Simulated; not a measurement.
# Zn2Ge2O8Ag4, PBE: a self-consistent calculation at fixed positions

Program: an electronic-structure code (development build), plane waves with its own PAW datasets. The cell is a known structure type with other elements put in, then strained and with its atoms displaced. It was generated, and needn't be a real material.

## Input

Lengths are in Å, energies in eV and positions fractional. Keys for the starting density, mixing and convergence are left out.

```yaml
crystal:
  lattice:
    - [7.059757, 0.102194, 0.086079]
    - [0.080556, 5.66783, -0.173629]
    - [0.108847, -0.170591, 5.487289]
  atoms:
    - { symbol: Zn, position: [0.00031, 0.191875, 0.99419] }
    - { symbol: Zn, position: [0.501652, 0.815047, 0.504527] }
    - { symbol: Ge, position: [0.260478, 0.692191, 0.02174] }
    - { symbol: Ge, position: [0.75494, 0.277899, 0.505602] }
    - { symbol: O, position: [0.698679, 0.567634, 0.446235] }
    - { symbol: O, position: [0.198142, 0.407717, 0.928357] }
    - { symbol: Ag, position: [0.49835, 0.194869, 0.010633] }
    - { symbol: Ag, position: [0.998265, 0.823534, 0.493432] }
    - { symbol: O, position: [0.289637, 0.702733, 0.292116] }
    - { symbol: O, position: [0.787067, 0.279464, 0.812604] }
    - { symbol: Ag, position: [0.751416, 0.709596, 0.01122] }
    - { symbol: Ag, position: [0.252669, 0.285538, 0.498366] }
    - { symbol: O, position: [0.931292, 0.212458, 0.355814] }
    - { symbol: O, position: [0.456248, 0.793046, 0.857084] }
    - { symbol: O, position: [0.562484, 0.159656, 0.436704] }
    - { symbol: O, position: [0.063696, 0.850191, 0.930807] }
kpoints:
  mp_grid: { grid: [3, 3, 4], shift: [0.5, 0.0, 0.0] }
magnetization:
  spin_polarized: false
scf:
  occupations: { method: fermi_dirac }
  lower_state_search: "off"
hamiltonian:
  pseudopotentials: { kind: paw }
  xc: pbe
basis:
  ecutwfc: 420
```

## Result

- Free energy: -50120.9366 eV per cell, -3132.5585 eV per atom (its zero depends on the PAW datasets)
- Energy extrapolated to zero smearing: -50120.9313 eV per cell
- Valence electrons: 176
- k-points at the start of the run: 19
- Spin: not polarised

Electrons near each atom are the smooth valence density's integral over a sphere (radii in Å: Zn 1.40, Ge 1.40, O 0.95, Ag 1.40). The spheres may overlap, only waves up to 11 Å⁻¹ are summed, and the values aren't ionic charges.

| Atom | Electrons |
|---|---|
| Zn 1 | 11.86 |
| Zn 2 | 11.63 |
| Ge 3 | 16.23 |
| Ge 4 | 17.08 |
| O 5 | 5.74 |
| O 6 | 5.74 |
| Ag 7 | 17.89 |
| Ag 8 | 17.87 |
| O 9 | 5.99 |
| O 10 | 5.78 |
| Ag 11 | 17.85 |
| Ag 12 | 17.85 |
| O 13 | 6.01 |
| O 14 | 5.73 |
| O 15 | 5.90 |
| O 16 | 5.73 |

Long-wave Fourier components of the smooth valence density, as the integral over the cell of the density times exp(-iG·r), in electrons:

| h k l | d, Å | Re | Im |
|---|---|---|---|
| 1 0 0 | 7.054 | -0.98 | 1.02 |
| 0 1 0 | 5.658 | 3.34 | -2.81 |
| 0 0 1 | 5.478 | 0.25 | -3.14 |
| 1 1 0 | 4.480 | 4.95 | 5.75 |
| 1 0 1 | 4.398 | -7.51 | -3.47 |
| 1 -1 0 | 4.350 | -1.41 | -2.16 |
| 1 0 -1 | 4.258 | -2.73 | -4.38 |
| 0 1 -1 | 4.064 | -5.88 | 9.96 |
| 0 1 1 | 3.818 | -0.92 | 11.6 |
| 2 0 0 | 3.527 | -4.62 | 1.00 |
| 1 -1 1 | 3.526 | -3.73 | 3.22 |
| 1 1 -1 | 3.517 | -7.19 | 4.64 |
| 1 1 1 | 3.421 | -1.18 | 0.24 |
| 1 -1 -1 | 3.298 | -1.46 | 3.94 |

This state isn't known to be the ground state.
